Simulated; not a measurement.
# La2V2Ge6, PBE: a self-consistent calculation at fixed positions

Program: an electronic-structure code (development build), plane waves with its own PAW datasets. The cell is a known structure type with other elements put in, at an estimated volume. It was generated, and needn't be a real material.

## Input

Lengths are in Å, energies in eV and positions fractional. Keys for the starting density, mixing and convergence are left out.

```yaml
crystal:
  lattice:
    - [3.073154, 5.322854, 0.0]
    - [-3.073154, 5.322854, 0.0]
    - [0.0, 0.0, 5.715697]
  atoms:
    - { symbol: La, position: [0.3333, 0.3334, 0.75] }
    - { symbol: La, position: [0.6666, 0.6667, 0.25] }
    - { symbol: V, position: [0.0, 0.0, 0.0] }
    - { symbol: V, position: [0.0, 0.0, 0.5] }
    - { symbol: Ge, position: [0.19335, 0.19335, 0.25] }
    - { symbol: Ge, position: [0.80665, 0.3867, 0.75] }
    - { symbol: Ge, position: [0.6133, 0.19335, 0.25] }
    - { symbol: Ge, position: [0.80665, 0.80665, 0.75] }
    - { symbol: Ge, position: [0.19335, 0.6133, 0.25] }
    - { symbol: Ge, position: [0.3867, 0.80665, 0.75] }
kpoints:
  mp_grid: { grid: [4, 4, 3], shift: [0.0, 0.0, 0.0] }
magnetization:
  spin_polarized: false
scf:
  occupations: { method: fermi_dirac, width: 0.0191 }
  lower_state_search: "off"
hamiltonian:
  pseudopotentials: { kind: paw }
  xc: pbe
basis:
  ecutwfc: 420
```

## Result

- Free energy: -44100.4722 eV per cell, -4410.0472 eV per atom (its zero depends on the PAW datasets)
- Energy extrapolated to zero smearing: -44100.4686 eV per cell
- Valence electrons: 132
- k-points at the start of the run: 14
- Spin: not polarised

Electrons near each atom are the smooth valence density's integral over a sphere (radii in Å: La 1.40, V 1.40, Ge 1.40). The spheres may overlap, only waves up to 11 Å⁻¹ are summed, and the values aren't ionic charges.

| Atom | Electrons |
|---|---|
| La 1 | 8.34 |
| La 2 | 8.34 |
| V 3 | 12.45 |
| V 4 | 12.45 |
| Ge 5 | 13.19 |
| Ge 6 | 13.19 |
| Ge 7 | 13.19 |
| Ge 8 | 13.19 |
| Ge 9 | 13.19 |
| Ge 10 | 13.19 |

Long-wave Fourier components of the smooth valence density, as its integral over the cell times exp(-iG·r), in electrons:

| h k l | d, Å | Re | Im |
|---|---|---|---|
| 0 1 0 | 5.323 | 13.1 | 0.00 |
| 1 0 0 | 5.323 | 13.1 | 0.00 |
| 1 1 0 | 5.323 | 13.1 | 0.00 |
| 0 1 1 | 3.895 | -16.8 | 0.00 |
| 0 1 -1 | 3.895 | 16.8 | 0.00 |
| 1 0 1 | 3.895 | -16.8 | 0.00 |
| 1 0 -1 | 3.895 | 16.8 | 0.00 |
| 1 1 1 | 3.895 | 16.8 | 0.00 |
| 1 1 -1 | 3.895 | -16.8 | 0.00 |
| 1 -1 0 | 3.073 | 10.4 | 0.01 |
| 1 2 0 | 3.073 | 10.4 | 0.00 |
| 2 1 0 | 3.073 | 10.4 | 0.00 |
| 0 0 2 | 2.858 | -47.5 | 0.00 |
| 0 2 0 | 2.661 | -12.5 | 0.00 |

This state isn't known to be the ground state.
